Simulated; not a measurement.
# Ca4Al8Ge8, r2SCAN: a self-consistent calculation at fixed positions

Program: an electronic-structure code (development build), plane waves with its own PAW datasets. The cell is a crystal's, with a point defect. It was generated, and needn't be a real material.

## Input

Lengths are in Å, energies in eV and positions fractional. Keys for the starting density, mixing and convergence are left out.

```yaml
crystal:
  lattice:
    - [6.10588, 3.658901, -0.236123]
    - [-3.909363, 7.038555, -0.237955]
    - [-0.100663, -0.294225, 6.982413]
  atoms:
    - { symbol: Ca, position: [0.007404, 0.98433, 0.999073] }
    - { symbol: Ca, position: [0.010707, 0.536251, 0.024085] }
    - { symbol: Ca, position: [0.489359, 0.19916, 0.994669] }
    - { symbol: Ca, position: [0.501958, 0.743129, 0.983453] }
    - { symbol: Al, position: [0.162745, 0.236875, 0.62799] }
    - { symbol: Al, position: [0.155087, 0.750834, 0.621037] }
    - { symbol: Ge, position: [0.664122, 0.001462, 0.637706] }
    - { symbol: Al, position: [0.656799, 0.535712, 0.64608] }
    - { symbol: Al, position: [0.33633, 0.496831, 0.395408] }
    - { symbol: Al, position: [0.286154, 0.994409, 0.388078] }
    - { symbol: Al, position: [0.822479, 0.271069, 0.390414] }
    - { symbol: Al, position: [0.843273, 0.759692, 0.365276] }
    - { symbol: Ge, position: [0.18381, 0.225968, 0.258415] }
    - { symbol: Ge, position: [0.192271, 0.720529, 0.245701] }
    - { symbol: Ge, position: [0.67713, 0.031082, 0.273539] }
    - { symbol: Al, position: [0.644588, 0.496599, 0.298064] }
    - { symbol: Ge, position: [0.315213, 0.491035, 0.748811] }
    - { symbol: Ge, position: [0.305873, 0.986574, 0.716338] }
    - { symbol: Ge, position: [0.847902, 0.248307, 0.748942] }
    - { symbol: Ge, position: [0.813639, 0.733613, 0.752416] }
kpoints:
  mp_grid: { grid: [3, 3, 3], shift: [0.5, 0.0, 0.5] }
magnetization:
  spin_polarized: false
scf:
  occupations: { method: fermi_dirac }
  lower_state_search: "off"
hamiltonian:
  pseudopotentials: { kind: paw }
  xc: r2scan
basis:
  ecutwfc: 500
```

## Result

- Free energy: -46033.8444 eV per cell, -2301.6922 eV per atom (its zero depends on the PAW datasets)
- Energy extrapolated to zero smearing: -46033.7713 eV per cell
- Valence electrons: 176
- k-points at the start of the run: 14
- Spin: not polarised

Electrons near each atom are the smooth valence density's integral over a sphere (radii in Å: Ca 1.40, Al 1.40, Ge 1.40). The spheres may overlap, only waves up to 11 Å⁻¹ are summed, and the values aren't ionic charges.

| Atom | Electrons |
|---|---|
| Ca 1 | 8.50 |
| Ca 2 | 8.62 |
| Ca 3 | 8.52 |
| Ca 4 | 8.51 |
| Al 5 | 2.37 |
| Al 6 | 2.32 |
| Ge 7 | 13.00 |
| Al 8 | 2.57 |
| Al 9 | 2.40 |
| Al 10 | 2.49 |
| Al 11 | 2.34 |
| Al 12 | 2.09 |
| Ge 13 | 13.32 |
| Ge 14 | 13.45 |
| Ge 15 | 13.25 |
| Al 16 | 2.53 |
| Ge 17 | 13.29 |
| Ge 18 | 13.57 |
| Ge 19 | 13.20 |
| Ge 20 | 13.48 |

Long-wave Fourier components of the smooth valence density, as its integral over the cell times exp(-iG·r), in electrons:

| h k l | d, Å | Re | Im |
|---|---|---|---|
| 0 1 0 | 8.037 | 22.1 | 1.40 |
| 1 0 0 | 7.103 | 0.71 | -4.60 |
| 0 0 1 | 6.962 | 9.48 | 19.2 |
| 0 1 -1 | 5.418 | -5.22 | 6.15 |
| 1 1 0 | 5.403 | -9.73 | 17.2 |
| 1 -1 0 | 5.245 | -11.4 | 16.5 |
| 1 0 -1 | 5.143 | 21.1 | 1.03 |
| 0 1 1 | 5.119 | -11.2 | 2.36 |
| 1 0 1 | 4.817 | -10.9 | -12.4 |
| 1 1 -1 | 4.463 | -5.47 | -0.10 |
| 1 -1 -1 | 4.211 | 2.92 | -11.2 |
| 1 -1 1 | 4.168 | 2.91 | -1.91 |
| 1 1 1 | 4.097 | 9.39 | -3.64 |
| 0 2 0 | 4.019 | 0.98 | -17.9 |

This state isn't known to be the ground state.
